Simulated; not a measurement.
# Si2Tm2SeS, r2SCAN: a self-consistent calculation at fixed positions

Program: an electronic-structure code (development build), plane waves with its own PAW datasets. The cell is a crystal's, with a point defect. It was generated, and needn't be a real material.

## Input

Lengths are in Å, energies in eV and positions fractional. Keys for the starting density, mixing and convergence are left out.

```yaml
crystal:
  lattice:
    - [4.426869, -0.056288, 0.071376]
    - [-2.262182, 4.003182, -0.053521]
    - [0.123829, -0.035724, 7.831071]
  atoms:
    - { symbol: Si, position: [0.274279, 0.662157, 0.7499] }
    - { symbol: Si, position: [0.675473, 0.377665, 0.270761] }
    - { symbol: Tm, position: [0.01765, 0.96264, 0.04681] }
    - { symbol: Tm, position: [0.007636, 0.887288, 0.481002] }
    - { symbol: Se, position: [0.30326, 0.737163, 0.259583] }
    - { symbol: S, position: [0.717406, 0.314879, 0.746645] }
kpoints:
  mp_grid: { grid: [5, 5, 3], shift: [0.0, 0.0, 0.0] }
magnetization:
  spin_polarized: false
scf:
  occupations: { method: gaussian, width: 0.014 }
  lower_state_search: standard
hamiltonian:
  pseudopotentials: { kind: paw }
  xc: r2scan
basis:
  ecutwfc: 500
```

## Result

- Free energy: -33507.2630 eV per cell, -5584.5438 eV per atom (its zero depends on the PAW datasets)
- Energy extrapolated to zero smearing: -33507.2619 eV per cell
- Valence electrons: 76
- k-points at the start of the run: 38
- Spin: not polarised

Electrons near each atom are the smooth valence density's integral over a sphere (radii in Å: Si 1.40, Tm 1.40, Se 1.40, S 1.32). The spheres may overlap, only waves up to 11 Å⁻¹ are summed, and the values aren't ionic charges.

| Atom | Electrons |
|---|---|
| Si 1 | 3.28 |
| Si 2 | 3.43 |
| Tm 3 | 20.87 |
| Tm 4 | 21.06 |
| Se 5 | 15.37 |
| S 6 | 5.32 |

Long-wave Fourier components of the smooth valence density, as its integral over the cell times exp(-iG·r), in electrons:

| h k l | d, Å | Re | Im |
|---|---|---|---|
| 0 0 1 | 7.828 | -2.25 | -18.4 |
| 0 1 0 | 3.974 | 26.2 | 25.5 |
| 0 0 2 | 3.914 | 12.6 | -3.87 |
| 1 -1 0 | 3.907 | 13.3 | -16.3 |
| 1 0 0 | 3.826 | 29.4 | -11.2 |
| 0 1 -1 | 3.556 | -11.8 | -1.34 |
| 1 -1 1 | 3.542 | 4.77 | 7.38 |
| 0 1 1 | 3.531 | 18.3 | -14.3 |
| 1 0 1 | 3.469 | -12.5 | -3.88 |
| 1 -1 -1 | 3.452 | 2.79 | 4.76 |
| 1 0 -1 | 3.406 | 11.6 | 2.75 |
| 1 -1 2 | 2.811 | 34.0 | -23.5 |
| 0 1 -2 | 2.800 | 27.7 | 9.89 |
| 0 1 2 | 2.777 | 24.4 | -1.57 |

This state isn't known to be the ground state.
